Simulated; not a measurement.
# Sr2H2I2, PBE with spin-orbit coupling: a self-consistent calculation at fixed positions

Program: an electronic-structure code (development build), plane waves with its own PAW datasets. The cell is a known structure type with other elements put in, at an estimated volume, with no exact symmetry. It was generated, and needn't be a real material.

## Input

Lengths are in Å, energies in eV and positions fractional. Keys for the starting density, mixing and convergence are left out.

```yaml
crystal:
  lattice:
    - [4.30765571, -0.04146268, -0.01061971]
    - [-0.04146268, 4.33884924, -0.01774856]
    - [-0.02052939, -0.0343121, 8.40005943]
  atoms:
    - { symbol: Sr, position: [0.99749, 0.51974, 0.189768] }
    - { symbol: Sr, position: [0.473326, 0.016227, 0.79421] }
    - { symbol: H, position: [0.056808, 0.028021, 0.966491] }
    - { symbol: H, position: [0.499286, 0.485342, 0.996325] }
    - { symbol: I, position: [0.981959, 0.439471, 0.696787] }
    - { symbol: I, position: [0.504101, 0.952291, 0.282435] }
kpoints:
  mp_grid: { grid: [4, 4, 2], shift: [0.5, 0.0, 0.0] }
magnetization:
  noncollinear: true
  spin_orbit: true
scf:
  occupations: { method: fermi_dirac }
hamiltonian:
  pseudopotentials: { kind: paw_fr }
  xc: pbe
basis:
  ecutwfc: 420
```

## Result

- Free energy: -22158.5074 eV per cell, -3693.0846 eV per atom (its zero depends on the PAW datasets)
- Energy extrapolated to zero smearing: -22158.5074 eV per cell
- Valence electrons: 56
- k-points at the start of the run: 16
- Spin: spinor wavefunctions, with every site's spin moment under 0.01 μB

Electrons near each atom are the smooth valence density's integral over a sphere (radii in Å: Sr 1.40, H 0.66, I 1.40). The spheres may overlap, only waves up to 11 Å⁻¹ are summed, and the values aren't ionic charges.

| Atom | Electrons |
|---|---|
| Sr 1 | 8.05 |
| Sr 2 | 8.09 |
| H 3 | 0.62 |
| H 4 | 0.61 |
| I 5 | 15.24 |
| I 6 | 15.24 |

Long-wave Fourier components of the smooth valence density, as its integral over the cell times exp(-iG·r), in electrons:

| h k l | d, Å | Re | Im |
|---|---|---|---|
| 0 0 1 | 8.400 | -0.64 | 0.01 |
| 0 1 0 | 4.338 | 0.37 | -1.11 |
| 1 0 0 | 4.307 | -0.06 | 0.48 |
| 0 0 2 | 4.200 | -29.9 | -3.43 |
| 0 1 -1 | 3.868 | -8.40 | 11.5 |
| 0 1 1 | 3.841 | 9.94 | -10.2 |
| 1 0 -1 | 3.840 | -1.12 | -13.6 |
| 1 0 1 | 3.825 | -0.90 | 11.3 |
| 1 -1 0 | 3.086 | -27.5 | 3.91 |
| 0 1 -2 | 3.030 | 0.70 | -15.8 |
| 1 1 0 | 3.027 | -26.6 | -7.74 |
| 1 0 -2 | 3.014 | 0.65 | 14.9 |
| 0 1 2 | 3.005 | -5.05 | 15.6 |
| 1 0 2 | 2.999 | 3.02 | -16.4 |

This state isn't known to be the ground state.
